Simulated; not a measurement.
# Cs2Pd2Cl6, a composed functional: a self-consistent calculation at fixed positions

Program: an electronic-structure code (development build), plane waves with its own PAW datasets. The cell is a known structure type with other elements put in, at an estimated volume. It was generated, and needn't be a real material.

## Input

Lengths are in Å, energies in eV and positions fractional. Keys for the starting density, mixing and convergence are left out.

```yaml
crystal:
  lattice:
    - [0.0, 5.24857573, 5.24857573]
    - [5.24857573, 0.0, 5.24857573]
    - [5.24857573, 5.24857573, 0.0]
  atoms:
    - { symbol: Cs, position: [0.25, 0.25, 0.25] }
    - { symbol: Cs, position: [0.75, 0.75, 0.75] }
    - { symbol: Pd, position: [0.0, 0.0, 0.0] }
    - { symbol: Pd, position: [0.5, 0.5, 0.5] }
    - { symbol: Cl, position: [0.76, 0.24, 0.24] }
    - { symbol: Cl, position: [0.24, 0.76, 0.76] }
    - { symbol: Cl, position: [0.24, 0.76, 0.24] }
    - { symbol: Cl, position: [0.76, 0.24, 0.76] }
    - { symbol: Cl, position: [0.24, 0.24, 0.76] }
    - { symbol: Cl, position: [0.76, 0.76, 0.24] }
kpoints:
  mp_grid: { grid: [3, 3, 3], shift: [0.0, 0.0, 0.0] }
magnetization:
  spin_polarized: false
scf:
  occupations: { method: fermi_dirac, width: 0.0116 }
  lower_state_search: "off"
hamiltonian:
  pseudopotentials: { kind: paw }
  xc:
    exchange: { pbe: { weight: 1.0, kappa: 0.629, mu: 0.2657 } }
    correlation: lyp
basis:
  ecutwfc: 420
```

## Result

- Free energy: -31940.5493 eV per cell, -3194.0549 eV per atom (its zero depends on the PAW datasets)
- Energy extrapolated to zero smearing: -31940.5493 eV per cell
- Valence electrons: 96
- k-points at the start of the run: 4
- Spin: not polarised

Electrons near each atom are the smooth valence density's integral over a sphere (radii in Å: Cs 1.40, Pd 1.40, Cl 1.28). The spheres may overlap, only waves up to 11 Å⁻¹ are summed, and the values aren't ionic charges.

| Atom | Electrons |
|---|---|
| Cs 1 | 6.66 |
| Cs 2 | 6.66 |
| Pd 3 | 17.01 |
| Pd 4 | 16.82 |
| Cl 5 | 6.15 |
| Cl 6 | 6.15 |
| Cl 7 | 6.15 |
| Cl 8 | 6.15 |
| Cl 9 | 6.15 |
| Cl 10 | 6.15 |

Long-wave Fourier components of the smooth valence density, as its integral over the cell times exp(-iG·r), in electrons:

| h k l | d, Å | Re | Im |
|---|---|---|---|
| 0 0 1 | 6.061 | 2.20 | 0.00 |
| 0 1 0 | 6.061 | 2.20 | 0.00 |
| 1 0 0 | 6.061 | 2.20 | 0.00 |
| 1 1 1 | 6.061 | 2.20 | 0.00 |
| 0 1 1 | 5.249 | 29.8 | 0.00 |
| 1 0 1 | 5.249 | 29.8 | 0.00 |
| 1 1 0 | 5.249 | 29.8 | 0.00 |
| 1 2 1 | 3.711 | 26.0 | 0.00 |
| 2 1 1 | 3.711 | 26.0 | 0.00 |
| 0 1 -1 | 3.711 | 26.0 | 0.00 |
| 1 0 -1 | 3.711 | 26.0 | 0.00 |
| 1 1 2 | 3.711 | 26.0 | 0.00 |
| 1 -1 0 | 3.711 | 26.0 | 0.00 |
| 0 1 2 | 3.165 | -0.55 | 0.00 |

This state isn't known to be the ground state.
